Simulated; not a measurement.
# YRu2Ge4CePt2, a composed functional: a self-consistent calculation at fixed positions

Program: an electronic-structure code (development build), plane waves with its own PAW datasets. The cell is a stack of two films. It was generated, and needn't be a real material.

## Input

Lengths are in Å, energies in eV and positions fractional. Keys for the starting density, mixing and convergence are left out.

```yaml
crystal:
  lattice:
    - [6.223755, 0.002053, 0.062012]
    - [1.564698, -4.009518, -0.035636]
    - [0.086486, 0.107825, 8.42184]
  atoms:
    - { symbol: "Y", position: [0.709238, 0.802206, 0.22444] }
    - { symbol: Ru, position: [0.144436, 0.060022, 0.108906] }
    - { symbol: Ru, position: [0.30212, 0.530523, 0.334063] }
    - { symbol: Ge, position: [0.085353, 0.112315, 0.410251] }
    - { symbol: Ge, position: [0.379526, 0.467016, 0.07013] }
    - { symbol: Ge, position: [0.4973, 0.855246, 0.944026] }
    - { symbol: Ge, position: [0.809562, 0.179616, 0.575687] }
    - { symbol: Ce, position: [0.159638, 0.519572, 0.763875] }
    - { symbol: Pt, position: [0.589035, 0.827424, 0.641484] }
    - { symbol: Pt, position: [0.7385, 0.20071, 0.899704] }
kpoints:
  mp_grid: { grid: [3, 5, 2], shift: [0.0, 0.0, 0.5] }
magnetization:
  spin_polarized: false
scf:
  occupations: { method: cold, width: 0.0343 }
  lower_state_search: "off"
hamiltonian:
  pseudopotentials: { kind: paw }
  xc: { exchange: pbe, correlation: none }
basis:
  ecutwfc: 420
```

## Result

- Free energy: -63708.8862 eV per cell, -6370.8886 eV per atom (its zero depends on the PAW datasets)
- Energy extrapolated to zero smearing: -63708.8861 eV per cell
- Valence electrons: 147
- k-points at the start of the run: 15
- Spin: not polarised

Electrons near each atom are the smooth valence density's integral over a sphere (radii in Å: Y 1.40, Ru 1.40, Ge 1.40, Ce 1.40, Pt 1.40). The spheres may overlap, only waves up to 11 Å⁻¹ are summed, and the values aren't ionic charges.

| Atom | Electrons |
|---|---|
| Y 1 | 8.78 |
| Ru 2 | 15.12 |
| Ru 3 | 15.12 |
| Ge 4 | 13.34 |
| Ge 5 | 13.67 |
| Ge 6 | 13.47 |
| Ge 7 | 13.28 |
| Ce 8 | 9.21 |
| Pt 9 | 16.94 |
| Pt 10 | 17.00 |

Long-wave Fourier components of the smooth valence density, as its integral over the cell times exp(-iG·r), in electrons:

| h k l | d, Å | Re | Im |
|---|---|---|---|
| 0 0 1 | 8.418 | 10.9 | -0.77 |
| 1 0 0 | 5.797 | -13.9 | -2.97 |
| 1 0 1 | 4.838 | -45.4 | -15.9 |
| 1 0 -1 | 4.713 | 13.4 | 2.94 |
| 0 0 2 | 4.209 | 11.5 | -3.11 |
| 1 1 0 | 4.059 | 14.8 | -5.83 |
| 0 1 0 | 4.009 | 14.6 | -6.45 |
| 1 1 -1 | 3.665 | 2.16 | 9.55 |
| 0 1 -1 | 3.656 | -1.06 | -6.09 |
| 1 1 1 | 3.648 | 1.75 | -3.65 |
| 0 1 1 | 3.584 | -1.71 | 6.76 |
| 1 0 2 | 3.453 | 2.14 | 8.51 |
| 1 0 -2 | 3.361 | -8.45 | -1.39 |
| 0 1 -2 | 2.941 | 5.67 | -9.34 |

This state isn't known to be the ground state.
